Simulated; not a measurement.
# SrBi2Ce6, r2SCAN +U: a self-consistent calculation at fixed positions

Program: an electronic-structure code (development build), plane waves with its own PAW datasets. The cell is a known structure type with other elements put in, at an estimated volume. It was generated, and needn't be a real material.

## Input

Lengths are in Å, energies in eV and positions fractional. Keys for the starting density, mixing and convergence are left out.

```yaml
crystal:
  lattice:
    - [3.52036081, 6.09744352, 0.0]
    - [-3.52036081, 6.09744352, 0.0]
    - [0.0, 0.0, 6.78580934]
  atoms:
    - { symbol: Sr, position: [0.0, 0.0, 0.0] }
    - { symbol: Bi, position: [0.33333, 0.33334, 0.5] }
    - { symbol: Bi, position: [0.66667, 0.66666, 0.5] }
    - { symbol: Ce, position: [0.6278, 0.3722, 0.2764], spin: 1.0 }
    - { symbol: Ce, position: [0.0, 0.6278, 0.2764], spin: -1.0 }
    - { symbol: Ce, position: [0.3722, 0.0, 0.2764], spin: 1.0 }
    - { symbol: Ce, position: [0.0, 0.3722, 0.7236], spin: -1.0 }
    - { symbol: Ce, position: [0.3722, 0.6278, 0.7236], spin: 1.0 }
    - { symbol: Ce, position: [0.6278, 0.0, 0.7236], spin: -1.0 }
kpoints:
  mp_grid: { grid: [3, 3, 3], shift: [0.0, 0.0, 0.5] }
magnetization:
  spin_polarized: true
scf:
  occupations: { method: fermi_dirac, width: 0.0114 }
hamiltonian:
  pseudopotentials: { kind: paw }
  xc: r2scan
  hubbard: { projectors: atomic, sites: [{ species: Ce, l: f, u_eff: 6.41 }] }
basis:
  ecutwfc: 500
```

## Result

- Free energy: -67901.0281 eV per cell, -7544.5587 eV per atom (its zero depends on the PAW datasets)
- Energy extrapolated to zero smearing: -67901.0270 eV per cell
- Valence electrons: 112
- k-points at the start of the run: 14
- Spin: collinear
- Total spin moment of the cell: about 0.0 μB

Electrons near each atom are the smooth valence density's integral over a sphere (radii in Å: Sr 1.40, Bi 1.40, Ce 1.40). The spheres may overlap, only waves up to 11 Å⁻¹ are summed, and the values aren't ionic charges. The spin moments are the program's own, from other spheres that don't overlap.

| Atom | Electrons | Spin moment, μB |
|---|---|---|
| Sr 1 | 8.23 | 0.00 |
| Bi 2 | 13.81 | 0.00 |
| Bi 3 | 13.81 | 0.00 |
| Ce 4 | 9.58 | 1.00 |
| Ce 5 | 9.58 | -1.00 |
| Ce 6 | 9.58 | 1.06 |
| Ce 7 | 9.58 | -1.00 |
| Ce 8 | 9.58 | 1.00 |
| Ce 9 | 9.58 | -1.06 |

Long-wave Fourier components of the smooth valence density, as its integral over the cell times exp(-iG·r), in electrons:

| h k l | d, Å | Re | Im |
|---|---|---|---|
| 0 0 1 | 6.786 | -27.6 | 0.00 |
| 0 1 0 | 6.097 | -12.0 | -0.01 |
| 1 0 0 | 6.097 | -12.0 | 0.00 |
| 1 1 0 | 6.097 | -12.0 | 0.00 |
| 0 1 1 | 4.535 | 18.7 | -0.01 |
| 0 1 -1 | 4.535 | 18.7 | -0.01 |
| 1 0 1 | 4.535 | 18.8 | -0.01 |
| 1 0 -1 | 4.535 | 18.8 | -0.01 |
| 1 1 1 | 4.535 | 18.8 | 0.01 |
| 1 1 -1 | 4.535 | 18.8 | 0.01 |
| 1 -1 0 | 3.520 | 7.67 | 0.00 |
| 1 2 0 | 3.520 | 7.67 | 0.00 |
| 2 1 0 | 3.520 | 7.69 | 0.00 |
| 0 0 2 | 3.393 | -7.86 | 0.00 |

A later search on this cell and these settings reached a state 1.8 meV per atom lower, so the state above isn't the ground state. An open f shell has many self-consistent states, and a run often ends in a higher one.
